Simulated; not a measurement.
# Ru2Fe4O8, PBEsol: a self-consistent calculation at fixed positions

Program: an electronic-structure code (development build), plane waves with its own PAW datasets. The cell is a known structure type with other elements put in, at an estimated volume. It was generated, and needn't be a real material.

## Input

Lengths are in Å, energies in eV and positions fractional. Keys for the starting density, mixing and convergence are left out.

```yaml
crystal:
  lattice:
    - [0.0, 4.1219996, 4.1219996]
    - [4.1219996, 0.0, 4.1219996]
    - [4.1219996, 4.1219996, 0.0]
  atoms:
    - { symbol: Ru, position: [0.0, 0.0, 0.0] }
    - { symbol: Ru, position: [0.25, 0.25, 0.25] }
    - { symbol: Fe, position: [0.625, 0.625, 0.625] }
    - { symbol: Fe, position: [0.125, 0.625, 0.625] }
    - { symbol: Fe, position: [0.625, 0.625, 0.125] }
    - { symbol: Fe, position: [0.625, 0.125, 0.625] }
    - { symbol: O, position: [0.375, 0.375, 0.375] }
    - { symbol: O, position: [0.375, 0.875, 0.875] }
    - { symbol: O, position: [0.375, 0.375, 0.875] }
    - { symbol: O, position: [0.875, 0.375, 0.875] }
    - { symbol: O, position: [0.875, 0.375, 0.375] }
    - { symbol: O, position: [0.875, 0.875, 0.875] }
    - { symbol: O, position: [0.375, 0.875, 0.375] }
    - { symbol: O, position: [0.875, 0.875, 0.375] }
kpoints:
  mp_grid: { grid: [4, 4, 4], shift: [0.0, 0.0, 0.0] }
magnetization:
  spin_polarized: false
scf:
  occupations: { method: gaussian, width: 0.0695 }
  lower_state_search: "off"
hamiltonian:
  pseudopotentials: { kind: paw }
  xc: pbesol
basis:
  ecutwfc: 420
```

## Result

- Free energy: -33902.2512 eV per cell, -2421.5894 eV per atom (its zero depends on the PAW datasets)
- Energy extrapolated to zero smearing: -33902.2058 eV per cell
- Valence electrons: 144
- k-points at the start of the run: 8
- Spin: not polarised

Electrons near each atom are the smooth valence density's integral over a sphere (radii in Å: Ru 1.40, Fe 1.40, O 0.95). The spheres may overlap, only waves up to 11 Å⁻¹ are summed, and the values aren't ionic charges.

| Atom | Electrons |
|---|---|
| Ru 1 | 16.80 |
| Ru 2 | 16.80 |
| Fe 3 | 16.02 |
| Fe 4 | 16.02 |
| Fe 5 | 16.02 |
| Fe 6 | 16.02 |
| O 7 | 5.75 |
| O 8 | 5.75 |
| O 9 | 5.75 |
| O 10 | 5.75 |
| O 11 | 5.75 |
| O 12 | 5.75 |
| O 13 | 5.75 |
| O 14 | 5.75 |

Long-wave Fourier components of the smooth valence density, as its integral over the cell times exp(-iG·r), in electrons:

| h k l | d, Å | Re | Im |
|---|---|---|---|
| 0 0 1 | 4.760 | -6.74 | 6.74 |
| 0 1 0 | 4.760 | -6.74 | 6.74 |
| 1 0 0 | 4.760 | -6.74 | 6.74 |
| 1 1 1 | 4.760 | -6.74 | -6.74 |
| 0 1 -1 | 2.915 | 18.5 | 0.00 |
| 1 0 -1 | 2.915 | 18.5 | 0.00 |
| 1 1 2 | 2.915 | 18.5 | 0.00 |
| 1 2 1 | 2.915 | 18.5 | 0.00 |
| 1 -1 0 | 2.915 | 18.5 | 0.00 |
| 2 1 1 | 2.915 | 18.5 | 0.00 |
| 0 1 2 | 2.486 | 22.2 | 22.2 |
| 0 2 1 | 2.486 | 22.2 | 22.2 |
| 1 0 2 | 2.486 | 22.2 | 22.2 |
| 1 1 -1 | 2.486 | 22.2 | -22.2 |

This state isn't known to be the ground state.
